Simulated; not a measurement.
# In4Ni4Y4, a composed functional: a self-consistent calculation at fixed positions

Program: an electronic-structure code (development build), plane waves with its own PAW datasets. The cell is a known structure type with other elements put in, then strained and with its atoms displaced. It was generated, and needn't be a real material.

## Input

Lengths are in Å, energies in eV and positions fractional. Keys for the starting density, mixing and convergence are left out.

```yaml
crystal:
  lattice:
    - [7.116242, -0.030767, 0.129434]
    - [-0.019166, 4.613835, 0.007481]
    - [0.139388, 0.012933, 7.400766]
  atoms:
    - { symbol: In, position: [0.294994, 0.251724, 0.412312] }
    - { symbol: In, position: [0.178921, 0.721182, 0.912926] }
    - { symbol: In, position: [0.827523, 0.243728, 0.100237] }
    - { symbol: In, position: [0.70202, 0.720938, 0.614541] }
    - { symbol: Ni, position: [0.200543, 0.226832, 0.082005] }
    - { symbol: Ni, position: [0.264346, 0.737172, 0.56645] }
    - { symbol: Ni, position: [0.711983, 0.277616, 0.396466] }
    - { symbol: Ni, position: [0.814359, 0.709077, 0.925727] }
    - { symbol: "Y", position: [0.974574, 0.271869, 0.688739] }
    - { symbol: "Y", position: [0.52893, 0.749213, 0.218101] }
    - { symbol: "Y", position: [0.467877, 0.2628, 0.804222] }
    - { symbol: "Y", position: [0.00921, 0.730279, 0.290704] }
kpoints:
  mp_grid: { grid: [3, 4, 3], shift: [0.0, 0.0, 0.0] }
magnetization:
  spin_polarized: false
scf:
  occupations: { method: fermi_dirac }
  lower_state_search: "off"
hamiltonian:
  pseudopotentials: { kind: paw }
  xc: { exchange: r2scan, correlation: pbesol }
basis:
  ecutwfc: 500
```

## Result

- Free energy: -61352.7676 eV per cell, -5112.7306 eV per atom (its zero depends on the PAW datasets)
- Energy extrapolated to zero smearing: -61352.6561 eV per cell
- Valence electrons: 168
- k-points at the start of the run: 19
- Spin: not polarised

Electrons near each atom are the smooth valence density's integral over a sphere (radii in Å: In 1.40, Ni 1.38, Y 1.40). The spheres may overlap, only waves up to 11 Å⁻¹ are summed, and the values aren't ionic charges.

| Atom | Electrons |
|---|---|
| In 1 | 11.77 |
| In 2 | 11.77 |
| In 3 | 11.84 |
| In 4 | 11.74 |
| Ni 5 | 17.70 |
| Ni 6 | 17.65 |
| Ni 7 | 17.74 |
| Ni 8 | 17.77 |
| Y 9 | 8.89 |
| Y 10 | 8.81 |
| Y 11 | 8.81 |
| Y 12 | 8.94 |

Long-wave Fourier components of the smooth valence density, as its integral over the cell times exp(-iG·r), in electrons:

| h k l | d, Å | Re | Im |
|---|---|---|---|
| 0 0 1 | 7.397 | 0.67 | -4.13 |
| 1 0 0 | 7.112 | 10.4 | -0.49 |
| 1 0 1 | 5.224 | 19.6 | 2.99 |
| 1 0 -1 | 5.035 | 16.3 | 0.94 |
| 0 1 0 | 4.614 | -11.9 | -0.41 |
| 0 1 1 | 3.921 | -22.3 | -5.08 |
| 0 1 -1 | 3.908 | 26.8 | 3.79 |
| 1 -1 0 | 3.886 | -0.85 | -9.60 |
| 1 1 0 | 3.856 | -1.84 | -3.76 |
| 0 0 2 | 3.699 | 21.3 | 1.29 |
| 2 0 0 | 3.556 | -51.2 | -0.42 |
| 1 -1 1 | 3.465 | 24.6 | -0.61 |
| 1 1 1 | 3.452 | -29.2 | -4.30 |
| 1 -1 -1 | 3.416 | 19.4 | -3.81 |

This state isn't known to be the ground state.
